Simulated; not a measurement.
# NY, a composed functional: a self-consistent calculation at fixed positions

Program: an electronic-structure code (development build), plane waves with its own PAW datasets. The cell is a known structure type with other elements put in, at an estimated volume, with no exact symmetry. It was generated, and needn't be a real material.

## Input

Lengths are in Å, energies in eV and positions fractional. Keys for the starting density, mixing and convergence are left out.

```yaml
crystal:
  lattice:
    - [-0.03960791, 2.58626812, 2.57830787]
    - [2.48658466, -0.01281795, 2.55151791]
    - [2.47294424, 2.54583674, 0.00082347]
  atoms:
    - { symbol: "N", position: [0.96708, 0.945574, 0.999788] }
    - { symbol: "Y", position: [0.528925, 0.569922, 0.486924] }
kpoints:
  mp_grid: { grid: [6, 6, 6], shift: [0.5, 0.5, 0.5] }
magnetization:
  spin_polarized: false
scf:
  occupations: { method: methfessel_paxton, width: 0.0808 }
  lower_state_search: "off"
hamiltonian:
  pseudopotentials: { kind: paw }
  xc: { exchange: { pbe: 0.15, rpw86: 0.85 }, correlation: lyp }
basis:
  ecutwfc: 420
```

## Result

- Free energy: -4271.7123 eV per cell, -2135.8562 eV per atom (its zero depends on the PAW datasets)
- Energy extrapolated to zero smearing: -4271.7123 eV per cell
- Valence electrons: 16
- k-points at the start of the run: 108
- Spin: not polarised

Electrons near each atom are the smooth valence density's integral over a sphere (radii in Å: N 1.02, Y 1.40). The spheres may overlap, only waves up to 11 Å⁻¹ are summed, and the values aren't ionic charges.

| Atom | Electrons |
|---|---|
| N 1 | 4.88 |
| Y 2 | 9.08 |

Long-wave Fourier components of the smooth valence density, as its integral over the cell times exp(-iG·r), in electrons:

| h k l | d, Å | Re | Im |
|---|---|---|---|
| 1 0 0 | 2.980 | -1.67 | 1.68 |
| 0 1 0 | 2.939 | -1.37 | 3.39 |
| 1 1 1 | 2.918 | -1.44 | 4.49 |
| 0 0 1 | 2.917 | -1.61 | -0.41 |
| 1 0 1 | 2.572 | 7.44 | 0.21 |
| 1 1 0 | 2.564 | 6.16 | -0.87 |
| 0 1 1 | 2.499 | 6.76 | -0.44 |
| 2 1 1 | 1.826 | 2.97 | -0.34 |
| 1 -1 0 | 1.811 | 3.85 | 0.34 |
| 0 1 -1 | 1.806 | 3.49 | -0.53 |
| 1 0 -1 | 1.799 | 3.70 | -0.23 |
| 1 2 1 | 1.781 | 2.21 | -0.53 |
| 1 1 2 | 1.774 | 3.28 | -0.10 |
| 2 0 1 | 1.562 | -0.38 | 0.88 |

This state isn't known to be the ground state.
